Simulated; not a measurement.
# K2PdCl4, a composed functional: a self-consistent calculation at fixed positions

Program: an electronic-structure code (development build), plane waves with its own PAW datasets. The cell matches entry 1010082 of the Crystallography Open Database, at 0.969 times its volume per atom.

## Input

Lengths are in Å, energies in eV and positions fractional. Keys for the starting density, mixing and convergence are left out.

```yaml
crystal:
  lattice:
    - [6.96648015, 0.0, 0.0]
    - [0.0, 6.96648015, 0.0]
    - [0.0, 0.0, 4.05718304]
  atoms:
    - { symbol: K, position: [0.0, 0.5, 0.5] }
    - { symbol: K, position: [0.5, 0.0, 0.5] }
    - { symbol: Pd, position: [0.0, 0.0, 0.0] }
    - { symbol: Cl, position: [0.23, 0.23, 0.0] }
    - { symbol: Cl, position: [0.77, 0.23, 0.0] }
    - { symbol: Cl, position: [0.77, 0.77, 0.0] }
    - { symbol: Cl, position: [0.23, 0.77, 0.0] }
kpoints:
  mp_grid: { grid: [3, 3, 5], shift: [0.5, 0.5, 0.0] }
magnetization:
  spin_polarized: false
scf:
  occupations: { method: fermi_dirac }
  lower_state_search: "off"
hamiltonian:
  pseudopotentials: { kind: paw }
  xc:
    exchange: { pbe: { weight: 1.0, kappa: 1.013, mu: 0.2702 } }
    correlation: lyp
basis:
  ecutwfc: 420
```

## Result

- Free energy: -14502.6619 eV per cell, -2071.8088 eV per atom (its zero depends on the PAW datasets)
- Energy extrapolated to zero smearing: -14502.6618 eV per cell
- Valence electrons: 64
- k-points at the start of the run: 9
- Spin: not polarised

Electrons near each atom are the smooth valence density's integral over a sphere (radii in Å: K 1.40, Pd 1.40, Cl 1.28). The spheres may overlap, only waves up to 11 Å⁻¹ are summed, and the values aren't ionic charges.

| Atom | Electrons |
|---|---|
| K 1 | 7.83 |
| K 2 | 7.83 |
| Pd 3 | 17.54 |
| Cl 4 | 6.30 |
| Cl 5 | 6.30 |
| Cl 6 | 6.30 |
| Cl 7 | 6.30 |

Long-wave Fourier components of the smooth valence density, as its integral over the cell times exp(-iG·r), in electrons:

| h k l | d, Å | Re | Im |
|---|---|---|---|
| 0 1 0 | 6.966 | 19.5 | 0.00 |
| 1 0 0 | 6.966 | 19.5 | 0.00 |
| 1 1 0 | 4.926 | 1.52 | 0.00 |
| 1 -1 0 | 4.926 | 1.52 | 0.00 |
| 0 0 1 | 4.057 | 20.7 | 0.00 |
| 0 1 1 | 3.506 | 14.9 | 0.00 |
| 0 1 -1 | 3.506 | 14.9 | 0.00 |
| 1 0 1 | 3.506 | 14.9 | 0.00 |
| 1 0 -1 | 3.506 | 14.9 | 0.00 |
| 0 2 0 | 3.483 | 7.76 | 0.00 |
| 2 0 0 | 3.483 | 7.76 | 0.00 |
| 1 1 1 | 3.132 | 22.6 | 0.00 |
| 1 1 -1 | 3.132 | 22.6 | 0.00 |
| 1 -1 1 | 3.132 | 22.6 | 0.00 |

This state isn't known to be the ground state.
